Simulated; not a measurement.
# K2Pt2As2, r2SCAN: a self-consistent calculation at fixed positions

Program: an electronic-structure code (development build), plane waves with its own PAW datasets. The cell is a known structure type with other elements put in, then strained and with its atoms displaced. It was generated, and needn't be a real material.

## Input

Lengths are in Å, energies in eV and positions fractional. Keys for the starting density, mixing and convergence are left out.

```yaml
crystal:
  lattice:
    - [2.048071, 3.507887, 0.062026]
    - [-1.942215, 3.44677, 0.031341]
    - [0.092697, 0.162845, 12.263588]
  atoms:
    - { symbol: K, position: [0.307586, 0.260469, 0.679978] }
    - { symbol: K, position: [0.636797, 0.642425, 0.197036] }
    - { symbol: Pt, position: [0.032705, 0.9852, 0.970248] }
    - { symbol: Pt, position: [0.936679, 0.992567, 0.514254] }
    - { symbol: As, position: [0.397065, 0.262634, 0.398289] }
    - { symbol: As, position: [0.674854, 0.729481, 0.897785] }
kpoints:
  mp_grid: { grid: [5, 5, 2], shift: [0.5, 0.0, 0.5] }
magnetization:
  spin_polarized: false
scf:
  occupations: { method: fermi_dirac, width: 0.027 }
  lower_state_search: "off"
hamiltonian:
  pseudopotentials: { kind: paw }
  xc: r2scan
basis:
  ecutwfc: 500
```

## Result

- Free energy: -37888.1349 eV per cell, -6314.6892 eV per atom (its zero depends on the PAW datasets)
- Energy extrapolated to zero smearing: -37888.1321 eV per cell
- Valence electrons: 84
- k-points at the start of the run: 25
- Spin: not polarised

Electrons near each atom are the smooth valence density's integral over a sphere (radii in Å: K 1.40, Pt 1.40, As 1.40). The spheres may overlap, only waves up to 11 Å⁻¹ are summed, and the values aren't ionic charges.

| Atom | Electrons |
|---|---|
| K 1 | 7.90 |
| K 2 | 7.84 |
| Pt 3 | 16.99 |
| Pt 4 | 16.87 |
| As 5 | 13.90 |
| As 6 | 14.18 |

Long-wave Fourier components of the smooth valence density, as its integral over the cell times exp(-iG·r), in electrons:

| h k l | d, Å | Re | Im |
|---|---|---|---|
| 0 0 1 | 12.259 | -1.14 | 4.51 |
| 0 0 2 | 6.130 | 27.5 | 18.4 |
| 0 0 3 | 4.086 | -0.88 | 12.6 |
| 1 0 0 | 3.506 | 3.94 | 4.55 |
| 1 1 0 | 3.475 | 2.10 | 3.75 |
| 0 1 0 | 3.415 | 18.0 | 0.44 |
| 1 0 1 | 3.394 | 2.17 | 16.4 |
| 1 1 1 | 3.367 | 1.91 | -23.7 |
| 1 0 -1 | 3.347 | 4.09 | 2.27 |
| 1 1 -1 | 3.321 | -1.33 | -18.8 |
| 0 1 1 | 3.290 | -5.48 | 27.0 |
| 0 1 -1 | 3.289 | 2.34 | 15.4 |
| 1 0 2 | 3.078 | 18.0 | -3.61 |
| 0 0 4 | 3.065 | 1.80 | 24.4 |

This state isn't known to be the ground state.
